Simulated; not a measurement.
# KCdO6N3, PBE: a self-consistent calculation at fixed positions

Program: an electronic-structure code (development build), plane waves with its own PAW datasets. The cell is a slab in vacuum. It was generated, and needn't be a real material.

## Input

Lengths are in Å, energies in eV and positions fractional. Keys for the starting density, mixing and convergence are left out.

```yaml
crystal:
  lattice:
    - [5.484347, 0.0, 0.0]
    - [0.392503, -5.477964, 0.0]
    - [0.0, 0.0, 21.30434167]
  atoms:
    - { symbol: K, position: [0.659478, 0.640295, 0.4716433] }
    - { symbol: Cd, position: [0.16, 0.140588, 0.58436638] }
    - { symbol: O, position: [0.982263, 0.719861, 0.59858227] }
    - { symbol: O, position: [0.724924, 0.186602, 0.54212651] }
    - { symbol: O, position: [0.184919, 0.940132, 0.48657102] }
    - { symbol: "N", position: [0.177738, 0.596656, 0.60102029] }
    - { symbol: "N", position: [0.613161, 0.198541, 0.58948534] }
    - { symbol: "N", position: [0.197553, 0.121425, 0.45291059] }
    - { symbol: O, position: [0.372607, 0.719443, 0.59778727] }
    - { symbol: O, position: [0.690552, 0.173843, 0.39897971] }
    - { symbol: O, position: [0.189745, 0.345875, 0.48464828] }
kpoints:
  mp_grid: { grid: [4, 4, 1], shift: [0.0, 0.0, 0.0] }
magnetization:
  spin_polarized: false
scf:
  occupations: { method: methfessel_paxton, width: 0.0114 }
  lower_state_search: "off"
hamiltonian:
  pseudopotentials: { kind: paw }
  xc: pbe
efield:
  axis: 3
  dipole_correction: true
basis:
  ecutwfc: 420
```

## Result

- Free energy: -14333.8139 eV per cell, -1303.0740 eV per atom (its zero depends on the PAW datasets)
- Energy extrapolated to zero smearing: -14333.8138 eV per cell
- Valence electrons: 80
- k-points at the start of the run: 10
- Spin: not polarised

Electrons near each atom are the smooth valence density's integral over a sphere (radii in Å: K 1.40, Cd 1.40, O 0.95, N 1.02). The spheres may overlap, only waves up to 11 Å⁻¹ are summed, and the values aren't ionic charges.

| Atom | Electrons |
|---|---|
| K 1 | 7.78 |
| Cd 2 | 18.53 |
| O 3 | 5.97 |
| O 4 | 5.99 |
| O 5 | 5.97 |
| N 6 | 5.91 |
| N 7 | 5.42 |
| N 8 | 5.56 |
| O 9 | 5.81 |
| O 10 | 5.19 |
| O 11 | 5.67 |

Long-wave Fourier components of the smooth valence density, as its integral over the cell times exp(-iG·r), in electrons:

| h k l | d, Å | Re | Im |
|---|---|---|---|
| 0 0 1 | 21.304 | -70.8 | 16.3 |
| 0 0 2 | 10.652 | 46.8 | -26.2 |
| 0 0 3 | 7.101 | -16.9 | 26.1 |
| 0 1 0 | 5.478 | 11.9 | -14.2 |
| 1 0 0 | 5.470 | 8.21 | -16.6 |
| 0 0 4 | 5.326 | -8.63 | -16.3 |
| 0 1 1 | 5.305 | -11.1 | 14.6 |
| 0 1 -1 | 5.305 | -9.89 | 11.2 |
| 1 0 1 | 5.298 | 3.39 | 20.4 |
| 1 0 -1 | 5.298 | -17.8 | 8.89 |
| 0 1 2 | 4.872 | 6.58 | -12.8 |
| 0 1 -2 | 4.872 | 7.03 | -5.80 |
| 1 0 2 | 4.866 | -12.2 | -18.9 |
| 1 0 -2 | 4.866 | 21.1 | -0.20 |

This state isn't known to be the ground state.
